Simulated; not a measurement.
# K8P8Na4In3, r2SCAN: a self-consistent calculation at fixed positions

Program: an electronic-structure code (development build), plane waves with its own PAW datasets. The cell is a crystal's, with a point defect. It was generated, and needn't be a real material.

## Input

Lengths are in Å, energies in eV and positions fractional. Keys for the starting density, mixing and convergence are left out.

```yaml
crystal:
  lattice:
    - [-3.533715, -7.589859, 9.979446]
    - [6.730508, 0.058357, -0.068951]
    - [3.396261, 7.656625, 3.330538]
  atoms:
    - { symbol: K, position: [0.087854, 0.44301, 0.719386] }
    - { symbol: K, position: [0.586161, 0.42476, 0.221793] }
    - { symbol: K, position: [0.405776, 0.564688, 0.766902] }
    - { symbol: K, position: [0.916598, 0.599685, 0.25879] }
    - { symbol: K, position: [0.169612, 0.073499, 0.510706] }
    - { symbol: K, position: [0.661434, 0.054807, 0.029651] }
    - { symbol: K, position: [0.338993, 0.930729, 0.986597] }
    - { symbol: K, position: [0.840904, 0.926033, 0.490727] }
    - { symbol: P, position: [0.203314, 0.609984, 0.400445] }
    - { symbol: P, position: [0.697156, 0.602153, 0.898721] }
    - { symbol: P, position: [0.305655, 0.394282, 0.107688] }
    - { symbol: P, position: [0.793204, 0.366726, 0.617989] }
    - { symbol: P, position: [0.058945, 0.824443, 0.848624] }
    - { symbol: P, position: [0.544183, 0.800784, 0.360946] }
    - { symbol: P, position: [0.451596, 0.174722, 0.656045] }
    - { symbol: P, position: [0.948626, 0.188847, 0.149833] }
    - { symbol: Na, position: [0.129035, 0.018489, 0.126867] }
    - { symbol: Na, position: [0.620622, 0.002896, 0.627979] }
    - { symbol: Na, position: [0.376309, 0.9863, 0.387315] }
    - { symbol: Na, position: [0.878788, 0.018642, 0.863455] }
    - { symbol: In, position: [0.372591, 0.514527, 0.362202] }
    - { symbol: In, position: [0.879187, 0.504308, 0.859322] }
    - { symbol: In, position: [0.121518, 0.512902, 0.109255] }
kpoints:
  mp_grid: { grid: [2, 3, 3], shift: [0.0, 0.0, 0.0] }
magnetization:
  spin_polarized: false
scf:
  occupations: { method: fermi_dirac }
  lower_state_search: "off"
hamiltonian:
  pseudopotentials: { kind: paw }
  xc: r2scan
basis:
  ecutwfc: 500
```

## Result

- Free energy: -41212.0783 eV per cell, -1791.8295 eV per atom (its zero depends on the PAW datasets)
- Energy extrapolated to zero smearing: -41211.8382 eV per cell
- Valence electrons: 187
- k-points at the start of the run: 10
- Spin: not polarised

Electrons near each atom are the smooth valence density's integral over a sphere (radii in Å: K 1.40, P 1.39, Na 1.40, In 1.40). The spheres may overlap, only waves up to 11 Å⁻¹ are summed, and the values aren't ionic charges.

| Atom | Electrons |
|---|---|
| K 1 | 7.83 |
| K 2 | 7.82 |
| K 3 | 7.83 |
| K 4 | 7.82 |
| K 5 | 7.84 |
| K 6 | 7.82 |
| K 7 | 7.84 |
| K 8 | 7.82 |
| P 9 | 4.38 |
| P 10 | 4.15 |
| P 11 | 4.41 |
| P 12 | 4.31 |
| P 13 | 4.40 |
| P 14 | 4.28 |
| P 15 | 4.16 |
| P 16 | 4.35 |
| Na 17 | 8.30 |
| Na 18 | 8.31 |
| Na 19 | 8.33 |
| Na 20 | 8.32 |
| In 21 | 11.53 |
| In 22 | 11.46 |
| In 23 | 11.46 |

Long-wave Fourier components of the smooth valence density, as its integral over the cell times exp(-iG·r), in electrons:

| h k l | d, Å | Re | Im |
|---|---|---|---|
| 1 0 0 | 12.148 | 8.32 | -10.5 |
| 0 0 1 | 8.108 | 8.27 | -6.59 |
| 1 0 -1 | 7.610 | 41.3 | -1.96 |
| 1 -1 -1 | 6.194 | -6.66 | 2.58 |
| 1 0 1 | 6.120 | -1.56 | 12.4 |
| 0 1 0 | 6.115 | -6.22 | 2.39 |
| 2 0 0 | 6.074 | 0.88 | 11.5 |
| 1 -1 0 | 5.926 | -9.85 | 8.55 |
| 0 1 1 | 5.867 | -6.92 | 5.49 |
| 2 0 -1 | 5.515 | 9.02 | -8.94 |
| 2 -1 -1 | 5.225 | -8.85 | 9.37 |
| 1 1 0 | 5.092 | -6.08 | 7.72 |
| 2 -1 0 | 4.781 | -0.12 | -10.1 |
| 1 1 1 | 4.683 | 0.92 | -9.85 |

This state isn't known to be the ground state.
